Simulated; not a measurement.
# Hg3Ca3As3, PBE: a self-consistent calculation at fixed positions

Program: an electronic-structure code (development build), plane waves with its own PAW datasets. The cell is a known structure type with other elements put in, at an estimated volume. It was generated, and needn't be a real material.

## Input

Lengths are in Å, energies in eV and positions fractional. Keys for the starting density, mixing and convergence are left out.

```yaml
crystal:
  lattice:
    - [7.408036, 0.0, 0.0]
    - [-3.704018, 6.415551, 0.0]
    - [0.0, 0.0, 4.390938]
  atoms:
    - { symbol: Hg, position: [0.2492, 0.0, 0.0] }
    - { symbol: Hg, position: [0.7508, 0.7508, 0.0] }
    - { symbol: Hg, position: [0.0, 0.2492, 0.0] }
    - { symbol: Ca, position: [0.5854, 0.0, 0.5] }
    - { symbol: Ca, position: [0.4146, 0.4146, 0.5] }
    - { symbol: Ca, position: [0.0, 0.5854, 0.5] }
    - { symbol: As, position: [0.3333, 0.6667, 0.0] }
    - { symbol: As, position: [0.6667, 0.3333, 0.0] }
    - { symbol: As, position: [0.0, 0.0, 0.5] }
kpoints:
  mp_grid: { grid: [3, 3, 4], shift: [0.0, 0.0, 0.0] }
magnetization:
  spin_polarized: false
scf:
  occupations: { method: fermi_dirac }
  lower_state_search: "off"
hamiltonian:
  pseudopotentials: { kind: paw }
  xc: pbe
basis:
  ecutwfc: 420
```

## Result

- Free energy: -61464.6255 eV per cell, -6829.4028 eV per atom (its zero depends on the PAW datasets)
- Energy extrapolated to zero smearing: -61464.5522 eV per cell
- Valence electrons: 135
- k-points at the start of the run: 12
- Spin: not polarised

Electrons near each atom are the smooth valence density's integral over a sphere (radii in Å: Hg 1.40, Ca 1.40, As 1.40). The spheres may overlap, only waves up to 11 Å⁻¹ are summed, and the values aren't ionic charges.

| Atom | Electrons |
|---|---|
| Hg 1 | 18.66 |
| Hg 2 | 18.66 |
| Hg 3 | 18.66 |
| Ca 4 | 8.44 |
| Ca 5 | 8.44 |
| Ca 6 | 8.44 |
| As 7 | 14.06 |
| As 8 | 14.06 |
| As 9 | 14.03 |

Long-wave Fourier components of the smooth valence density, as its integral over the cell times exp(-iG·r), in electrons:

| h k l | d, Å | Re | Im |
|---|---|---|---|
| 1 0 0 | 6.415 | 11.9 | 0.00 |
| 0 1 0 | 6.415 | 11.9 | 0.00 |
| 1 -1 0 | 6.415 | 11.9 | 0.00 |
| 0 0 1 | 4.391 | 38.2 | 0.00 |
| 1 1 0 | 3.704 | 11.7 | -16.4 |
| 2 -1 0 | 3.704 | 11.7 | 16.4 |
| 1 -2 0 | 3.704 | 11.7 | -16.4 |
| 0 1 1 | 3.623 | -3.46 | 0.00 |
| 0 1 -1 | 3.623 | -3.46 | 0.00 |
| 1 0 1 | 3.623 | -3.46 | 0.00 |
| 1 0 -1 | 3.623 | -3.46 | 0.00 |
| 1 -1 1 | 3.623 | -3.47 | 0.00 |
| 1 -1 -1 | 3.623 | -3.47 | 0.00 |
| 2 0 0 | 3.208 | -1.75 | 0.00 |

This state isn't known to be the ground state.
